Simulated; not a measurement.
# K4Ag2Sb2, PBE with spin-orbit coupling: a self-consistent calculation at fixed positions

Program: an electronic-structure code (development build), plane waves with its own PAW datasets. The cell matches entry 7209345 of the Crystallography Open Database, at 1.008 times its volume per atom.

## Input

Lengths are in Å, energies in eV and positions fractional. Keys for the starting density, mixing and convergence are left out.

```yaml
crystal:
  lattice:
    - [5.23472, 4.156689, 0.0]
    - [5.23472, -4.156689, 0.0]
    - [0.0, 0.0, -6.297709]
  atoms:
    - { symbol: K, position: [0.6822, 0.9744, 0.76] }
    - { symbol: K, position: [0.3178, 0.0256, 0.26] }
    - { symbol: K, position: [0.9744, 0.6822, 0.24] }
    - { symbol: K, position: [0.0256, 0.3178, 0.74] }
    - { symbol: Ag, position: [0.5023, 0.5023, 0.0] }
    - { symbol: Ag, position: [0.4977, 0.4977, 0.5] }
    - { symbol: Sb, position: [0.237, 0.763, 0.75] }
    - { symbol: Sb, position: [0.763, 0.237, 0.25] }
kpoints:
  mp_grid: { grid: [3, 3, 3], shift: [0.5, 0.5, 0.0] }
magnetization:
  noncollinear: true
  spin_orbit: true
scf:
  occupations: { method: fermi_dirac }
hamiltonian:
  pseudopotentials: { kind: paw_fr }
  xc: pbe
basis:
  ecutwfc: 420
```

## Result

- Free energy: -34314.1472 eV per cell, -4289.2684 eV per atom (its zero depends on the PAW datasets)
- Energy extrapolated to zero smearing: -34314.1468 eV per cell
- Valence electrons: 104
- k-points at the start of the run: 8
- Spin: spinor wavefunctions, with every site's spin moment under 0.01 μB

Electrons near each atom are the smooth valence density's integral over a sphere (radii in Å: K 1.40, Ag 1.40, Sb 1.40). The spheres may overlap, only waves up to 11 Å⁻¹ are summed, and the values aren't ionic charges.

| Atom | Electrons |
|---|---|
| K 1 | 7.83 |
| K 2 | 7.83 |
| K 3 | 7.83 |
| K 4 | 7.83 |
| Ag 5 | 18.05 |
| Ag 6 | 18.05 |
| Sb 7 | 13.18 |
| Sb 8 | 13.18 |

Long-wave Fourier components of the smooth valence density, as the integral over the cell of the density times exp(-iG·r), in electrons:

| h k l | d, Å | Re | Im |
|---|---|---|---|
| 0 1 0 | 6.511 | -23.6 | 0.00 |
| 1 0 0 | 6.511 | -23.6 | 0.00 |
| 1 1 0 | 5.235 | 42.2 | 0.00 |
| 0 1 1 | 4.527 | -13.5 | 1.35 |
| 0 1 -1 | 4.527 | 13.5 | 1.35 |
| 1 0 1 | 4.527 | 13.5 | 1.35 |
| 1 0 -1 | 4.527 | -13.5 | 1.35 |
| 1 -1 0 | 4.157 | 1.42 | 0.00 |
| 1 1 1 | 4.026 | 0.00 | 0.44 |
| 1 1 -1 | 4.026 | 0.00 | 0.44 |
| 1 -1 1 | 3.469 | -18.5 | 0.00 |
| 1 -1 -1 | 3.469 | 18.5 | 0.00 |
| 0 2 0 | 3.255 | 11.2 | 0.00 |
| 2 0 0 | 3.255 | 11.2 | 0.00 |

This state isn't known to be the ground state.
